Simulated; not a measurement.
# EuF2, PBE +U: a self-consistent calculation at fixed positions

Program: an electronic-structure code (development build), plane waves with its own PAW datasets. The cell is strained, with displaced atoms. It was generated, and needn't be a real material.

## Input

Lengths are in Å, energies in eV and positions fractional. Keys for the starting density, mixing and convergence are left out.

```yaml
crystal:
  lattice:
    - [0.02256, 2.927301, 2.930865]
    - [2.950402, 0.016016, 2.937409]
    - [2.935946, 2.919389, 0.030472]
  atoms:
    - { symbol: Eu, position: [0.107407, 0.980969, 0.935123], spin: 7.0 }
    - { symbol: F, position: [0.224087, 0.286527, 0.282426] }
    - { symbol: F, position: [0.70791, 0.783045, 0.776766] }
kpoints:
  mp_grid: { grid: [5, 5, 5], shift: [0.0, 0.5, 0.5] }
magnetization:
  spin_polarized: true
scf:
  occupations: { method: cold, width: 0.0929 }
hamiltonian:
  pseudopotentials: { kind: paw }
  xc: pbe
  hubbard:
    projectors: all-electron-ortho-atomic
    sites:
      - { species: Eu, l: f, u_eff: 2.22 }
      - { species: F, l: p, u_eff: 0.0 }
    v: [{ species: [Eu, F], l: [f, p], v: 1.28, r_cut: 2.436 }]
basis:
  ecutwfc: 420
```

## Result

- Free energy: -10388.0646 eV per cell, -3462.6882 eV per atom (its zero depends on the PAW datasets)
- Energy extrapolated to zero smearing: -10388.0646 eV per cell
- Valence electrons: 31
- k-points at the start of the run: 63
- Spin: collinear
- Total spin moment of the cell: about 7.0 μB

Electrons near each atom are the smooth valence density's integral over a sphere (radii in Å: Eu 1.40, F 0.96). The spheres may overlap, only waves up to 11 Å⁻¹ are summed, and the values aren't ionic charges. The spin moments are the program's own, from other spheres that don't overlap.

| Atom | Electrons | Spin moment, μB |
|---|---|---|
| Eu 1 | 15.09 | 6.42 |
| F 2 | 6.74 | -0.01 |
| F 3 | 6.77 | -0.01 |

Long-wave Fourier components of the smooth valence density, as its integral over the cell times exp(-iG·r), in electrons:

| h k l | d, Å | Re | Im |
|---|---|---|---|
| 1 1 1 | 3.401 | 11.7 | -1.77 |
| 0 1 0 | 3.376 | 10.7 | 1.29 |
| 1 0 0 | 3.366 | 7.90 | -6.84 |
| 0 0 1 | 3.354 | 9.73 | 4.27 |
| 0 1 1 | 2.932 | -1.65 | 9.17 |
| 1 1 0 | 2.919 | -2.69 | -5.01 |
| 1 0 1 | 2.915 | -1.61 | -2.83 |
| 1 2 1 | 2.082 | 14.1 | -3.50 |
| 2 1 1 | 2.071 | 12.6 | -4.50 |
| 1 1 2 | 2.070 | 13.9 | -1.39 |
| 1 -1 0 | 2.064 | 12.0 | -1.07 |
| 1 0 -1 | 2.055 | 10.6 | -2.38 |
| 0 1 -1 | 2.054 | 14.3 | -2.07 |
| 1 2 2 | 1.775 | 3.97 | 2.20 |

This state isn't known to be the ground state.
